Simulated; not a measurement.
# As2Mn2Yb, r2SCAN: a self-consistent calculation at fixed positions

Program: an electronic-structure code (development build), plane waves with its own PAW datasets. The cell is strained, with displaced atoms. It was generated, and needn't be a real material.

## Input

Lengths are in Å, energies in eV and positions fractional. Keys for the starting density, mixing and convergence are left out.

```yaml
crystal:
  lattice:
    - [2.231994, 3.786227, -0.049413]
    - [-2.10534, 3.713103, 0.008625]
    - [-0.095641, -0.038806, 7.047352]
  atoms:
    - { symbol: As, position: [0.337968, 0.360699, 0.288293] }
    - { symbol: As, position: [0.644612, 0.683602, 0.737413] }
    - { symbol: Mn, position: [0.348076, 0.325089, 0.627734], spin: 4.5 }
    - { symbol: Mn, position: [0.656086, 0.650976, 0.37627], spin: -4.5 }
    - { symbol: Yb, position: [0.998235, 0.985506, 0.973518], spin: 1.0 }
kpoints:
  mp_grid: { grid: [5, 5, 3], shift: [0.5, 0.5, 0.0] }
magnetization:
  spin_polarized: true
scf:
  occupations: { method: fermi_dirac }
hamiltonian:
  pseudopotentials: { kind: paw }
  xc: r2scan
basis:
  ecutwfc: 500
```

## Result

- Free energy: -31347.0083 eV per cell, -6269.4017 eV per atom (its zero depends on the PAW datasets)
- Energy extrapolated to zero smearing: -31346.9653 eV per cell
- Valence electrons: 84
- k-points at the start of the run: 38
- Spin: collinear
- Total spin moment of the cell: about 0.0 μB

Electrons near each atom are the smooth valence density's integral over a sphere (radii in Å: As 1.40, Mn 1.40, Yb 1.40). The spheres may overlap, only waves up to 11 Å⁻¹ are summed, and the values aren't ionic charges. The spin moments are the program's own, from other spheres that don't overlap.

| Atom | Electrons | Spin moment, μB |
|---|---|---|
| As 1 | 14.34 | 0.01 |
| As 2 | 14.34 | 0.00 |
| Mn 3 | 14.19 | 3.88 |
| Mn 4 | 14.13 | -3.94 |
| Yb 5 | 21.95 | 0.05 |

Long-wave Fourier components of the smooth valence density, as its integral over the cell times exp(-iG·r), in electrons:

| h k l | d, Å | Re | Im |
|---|---|---|---|
| 0 0 1 | 7.045 | -2.20 | 4.24 |
| 1 0 0 | 3.808 | -7.99 | -0.37 |
| 1 1 0 | 3.748 | -0.22 | 2.09 |
| 0 1 0 | 3.699 | -5.71 | 2.44 |
| 0 0 2 | 3.523 | -4.19 | 9.32 |
| 1 0 -1 | 3.391 | 32.8 | -0.04 |
| 1 1 -1 | 3.323 | 19.5 | 0.48 |
| 1 0 1 | 3.311 | 23.0 | 2.93 |
| 0 1 1 | 3.299 | 22.1 | 9.31 |
| 1 1 1 | 3.295 | 29.4 | 0.75 |
| 0 1 -1 | 3.251 | 31.6 | -2.89 |
| 1 0 -2 | 2.624 | 35.1 | -3.51 |
| 1 1 -2 | 2.580 | 9.59 | -3.99 |
| 0 1 2 | 2.574 | 11.0 | 1.23 |

This state isn't known to be the ground state.
